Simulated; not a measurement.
# Pd2H2La, r2SCAN: a self-consistent calculation at fixed positions

Program: an electronic-structure code (development build), plane waves with its own PAW datasets. The cell is a known structure type with other elements put in, at an estimated volume. It was generated, and needn't be a real material.

## Input

Lengths are in Å, energies in eV and positions fractional. Keys for the starting density, mixing and convergence are left out.

```yaml
crystal:
  lattice:
    - [0.0, 4.00805427, 0.0]
    - [4.00805427, 0.0, 0.0]
    - [2.00402663, 2.00402663, -4.63656656]
  atoms:
    - { symbol: Pd, position: [0.75, 0.25, 0.5] }
    - { symbol: Pd, position: [0.25, 0.75, 0.5] }
    - { symbol: H, position: [0.375, 0.375, 0.25] }
    - { symbol: H, position: [0.625, 0.625, 0.75] }
    - { symbol: La, position: [0.0, 0.0, 0.0] }
kpoints:
  mp_grid: { grid: [5, 5, 4], shift: [0.5, 0.5, 0.5] }
magnetization:
  spin_polarized: false
scf:
  occupations: { method: fermi_dirac }
  lower_state_search: "off"
hamiltonian:
  pseudopotentials: { kind: paw }
  xc: r2scan
basis:
  ecutwfc: 500
```

## Result

- Free energy: -20269.5107 eV per cell, -4053.9021 eV per atom (its zero depends on the PAW datasets)
- Energy extrapolated to zero smearing: -20269.4908 eV per cell
- Valence electrons: 49
- k-points at the start of the run: 30
- Spin: not polarised

Electrons near each atom are the smooth valence density's integral over a sphere (radii in Å: Pd 1.40, H 0.66, La 1.40). The spheres may overlap, only waves up to 11 Å⁻¹ are summed, and the values aren't ionic charges.

| Atom | Electrons |
|---|---|
| Pd 1 | 17.32 |
| Pd 2 | 17.32 |
| H 3 | 0.53 |
| H 4 | 0.53 |
| La 5 | 8.22 |

Long-wave Fourier components of the smooth valence density, as its integral over the cell times exp(-iG·r), in electrons:

| h k l | d, Å | Re | Im |
|---|---|---|---|
| 0 0 1 | 4.637 | -23.0 | 0.00 |
| 0 1 1 | 3.679 | 4.29 | 0.00 |
| 1 0 1 | 3.679 | 4.29 | 0.00 |
| 0 1 0 | 3.679 | 4.29 | 0.00 |
| 1 0 0 | 3.679 | 4.29 | 0.00 |
| 1 1 1 | 2.834 | -17.5 | 0.00 |
| 1 -1 0 | 2.834 | -17.5 | 0.00 |
| 1 0 2 | 2.448 | 3.35 | 0.00 |
| 0 1 2 | 2.448 | 3.35 | 0.00 |
| 0 1 -1 | 2.448 | 3.35 | 0.00 |
| 1 0 -1 | 2.448 | 3.35 | 0.00 |
| 1 1 2 | 2.418 | 21.6 | 0.00 |
| 1 -1 1 | 2.418 | 21.6 | 0.00 |
| 1 1 0 | 2.418 | 21.6 | 0.00 |

This state isn't known to be the ground state.
